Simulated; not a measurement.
# KLi2, a composed functional: a self-consistent calculation at fixed positions

Program: an electronic-structure code (development build), plane waves with its own PAW datasets. The cell is a known structure type with other elements put in, then strained and with its atoms displaced. It was generated, and needn't be a real material.

## Input

Lengths are in Å, energies in eV and positions fractional. Keys for the starting density, mixing and convergence are left out.

```yaml
crystal:
  lattice:
    - [0.032401, 3.215104, 3.193163]
    - [3.207621, 0.00892, 3.216644]
    - [3.232425, 3.263389, -0.015884]
  atoms:
    - { symbol: K, position: [0.002336, 0.003092, 0.998253] }
    - { symbol: Li, position: [0.25352, 0.248966, 0.245975] }
    - { symbol: Li, position: [0.744898, 0.755401, 0.743972] }
kpoints:
  mp_grid: { grid: [3, 3, 3], shift: [0, 0, 0] }
magnetization:
  spin_polarized: false
scf:
  occupations: { method: gaussian, width: 0.0216 }
hamiltonian:
  pseudopotentials: { kind: paw }
  xc: { preset: r2scan0, exx: 0.169 }
basis:
  ecutwfc: 500
```

## Result

The hybrid ran on the mesh above. Its free energy and density were then corrected to a 5×5×5 mesh, by adding the change that an r2SCAN run showed between the two meshes.

- Free energy: -1949.7588 eV per cell, -649.9196 eV per atom (its zero depends on the PAW datasets)
- Valence electrons: 15
- k-points at the start of the run: 14
- Spin: not polarised

Electrons near each atom are the smooth valence density's integral over a sphere (radii in Å: K 1.40, Li 1.40). The spheres may overlap, only waves up to 11 Å⁻¹ are summed, and the values aren't ionic charges.

| Atom | Electrons |
|---|---|
| K 1 | 7.98 |
| Li 2 | 2.55 |
| Li 3 | 2.55 |

Long-wave Fourier components of the smooth valence density, as its integral over the cell times exp(-iG·r), in electrons:

| h k l | d, Å | Re | Im |
|---|---|---|---|
| 0 0 1 | 3.749 | 5.75 | 0.06 |
| 1 1 1 | 3.724 | 5.80 | -0.13 |
| 0 1 0 | 3.711 | 5.81 | -0.11 |
| 1 0 0 | 3.675 | 5.57 | -0.08 |
| 1 0 1 | 3.234 | 1.69 | -0.15 |
| 1 1 0 | 3.213 | 1.68 | -0.15 |
| 0 1 1 | 3.203 | 1.68 | -0.11 |
| 1 1 2 | 2.296 | 6.86 | 0.12 |
| 0 1 -1 | 2.293 | 6.86 | -0.26 |
| 1 2 1 | 2.271 | 6.80 | -0.13 |
| 1 0 -1 | 2.266 | 6.78 | -0.18 |
| 2 1 1 | 2.265 | 6.78 | -0.05 |
| 1 -1 0 | 2.256 | 6.76 | 0.08 |
| 1 0 2 | 1.963 | 2.98 | 0.03 |

This state isn't known to be the ground state.
